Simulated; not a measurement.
# SmO4, PBE: a self-consistent calculation at fixed positions

Program: an electronic-structure code (development build), plane waves with its own PAW datasets. The system is an isolated atom, molecule or cluster in a periodic box.

## Input

Lengths are in Å, energies in eV and positions fractional. Keys for the starting density, mixing and convergence are left out.

```yaml
crystal:
  lattice:
    - [11.821095, 0.0, 0.0]
    - [0.0, 11.694104, 0.0]
    - [0.0, 0.0, 11.805359]
  atoms:
    - { symbol: Sm, position: [0.500030945, 0.464703342, 0.519617339], spin: -2.0 }
    - { symbol: O, position: [0.363106321, 0.469611272, 0.636409654] }
    - { symbol: O, position: [0.636893679, 0.367049456, 0.586998091] }
    - { symbol: O, position: [0.558069605, 0.632950544, 0.482029046] }
    - { symbol: O, position: [0.444070509, 0.385294951, 0.363590346] }
kpoints:
  mp_grid: { grid: [1, 1, 1], shift: [0.0, 0.0, 0.0] }
magnetization:
  spin_polarized: true
scf:
  occupations: { method: fermi_dirac }
  lower_state_search: "off"
hamiltonian:
  pseudopotentials: { kind: paw }
  xc: pbe
basis:
  ecutwfc: 420
```

## Result

- Free energy: -10504.0284 eV per cell, -2100.8057 eV per atom (its zero depends on the PAW datasets)
- Valence electrons: 40
- Spin: collinear
- Total spin moment of the cell: about 0.0 μB

Electrons near each atom are the smooth valence density's integral over a sphere (radii in Å: Sm 1.40, O 0.95). The spheres may overlap, only waves up to 11 Å⁻¹ are summed, and the values aren't ionic charges. The spin moments are the program's own, from other spheres that don't overlap.

| Atom | Electrons | Spin moment, μB |
|---|---|---|
| Sm 1 | 14.01 | -4.62 |
| O 2 | 5.30 | 1.08 |
| O 3 | 5.30 | 1.09 |
| O 4 | 5.30 | 1.09 |
| O 5 | 5.28 | 1.13 |

Long-wave Fourier components of the smooth valence density, as its integral over the cell times exp(-iG·r), in electrons:

| h k l | d, Å | Re | Im |
|---|---|---|---|
| 1 0 0 | 11.821 | -33.8 | 0.08 |
| 0 0 1 | 11.805 | -33.5 | 4.26 |
| 0 1 0 | 11.694 | -32.8 | -8.34 |
| 1 0 1 | 8.353 | 28.5 | -3.48 |
| 1 0 -1 | 8.353 | 29.0 | 0.12 |
| 1 1 0 | 8.313 | 27.4 | 7.72 |
| 1 -1 0 | 8.313 | 28.2 | -4.69 |
| 0 1 1 | 8.308 | 28.5 | 1.38 |
| 0 1 -1 | 8.308 | 26.4 | 10.0 |
| 1 1 1 | 6.797 | -24.5 | 0.44 |
| 1 1 -1 | 6.797 | -22.7 | -8.48 |
| 1 -1 1 | 6.797 | -24.6 | 4.19 |
| 1 -1 -1 | 6.797 | -23.2 | 4.23 |
| 2 0 0 | 5.910 | 19.7 | -0.12 |

This state isn't known to be the ground state.
